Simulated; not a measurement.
# NpO2, a composed functional: a self-consistent calculation at fixed positions

Program: an electronic-structure code (development build), plane waves with its own PAW datasets. The cell matches entry 9009025 of the Crystallography Open Database, at 1.010 times its volume per atom.

## Input

Lengths are in Å, energies in eV and positions fractional. Keys for the starting density, mixing and convergence are left out.

```yaml
crystal:
  lattice:
    - [0.0, 2.726177, 2.726177]
    - [2.726177, 0.0, 2.726177]
    - [2.726177, 2.726177, 0.0]
  atoms:
    - { symbol: Np, position: [0.0, 0.0, 0.0] }
    - { symbol: O, position: [0.25, 0.25, 0.25] }
    - { symbol: O, position: [0.75, 0.75, 0.75] }
kpoints:
  mp_grid: { grid: [3, 3, 3], shift: [0, 0, 0] }
magnetization:
  spin_polarized: false
scf:
  occupations: { method: fermi_dirac, width: 0.1346 }
hamiltonian:
  pseudopotentials: { kind: paw }
  xc:
    exchange: pbe
    correlation: pbe
    exx: { coeff: 0.479, omega: 0.191 }
basis:
  ecutwfc: 420
```

## Result

The hybrid ran on the mesh above. Its free energy and density were then corrected to a 6×6×6 mesh, by adding the change that a PBE run showed between the two meshes.

- Free energy: -15699.6269 eV per cell, -5233.2090 eV per atom (its zero depends on the PAW datasets)
- Valence electrons: 27
- Spin: not polarised

Electrons near each atom are the smooth valence density's integral over a sphere (radii in Å: Np 1.40, O 0.95). The spheres may overlap, only waves up to 11 Å⁻¹ are summed, and the values aren't ionic charges.

| Atom | Electrons |
|---|---|
| Np 1 | 11.90 |
| O 2 | 5.80 |
| O 3 | 5.80 |

Long-wave Fourier components of the smooth valence density, as the integral over the cell of the density times exp(-iG·r), in electrons:

| h k l | d, Å | Re | Im |
|---|---|---|---|
| 0 0 1 | 3.148 | 6.88 | 0.00 |
| 0 1 0 | 3.148 | 6.88 | 0.00 |
| 1 0 0 | 3.148 | 6.88 | 0.00 |
| 1 1 1 | 3.148 | 6.88 | 0.00 |
| 0 1 1 | 2.726 | -3.03 | 0.00 |
| 1 0 1 | 2.726 | -3.08 | 0.00 |
| 1 1 0 | 2.726 | -3.04 | 0.00 |
| 0 1 -1 | 1.928 | 8.38 | 0.00 |
| 1 0 -1 | 1.928 | 8.25 | 0.00 |
| 1 1 2 | 1.928 | 8.36 | 0.00 |
| 1 -1 0 | 1.928 | 8.36 | 0.00 |
| 1 2 1 | 1.928 | 8.25 | 0.00 |
| 2 1 1 | 1.928 | 8.33 | 0.00 |
| 0 1 2 | 1.644 | 1.37 | 0.00 |

A later search on this cell and these settings reached a lower state, so the state above isn't the ground state.
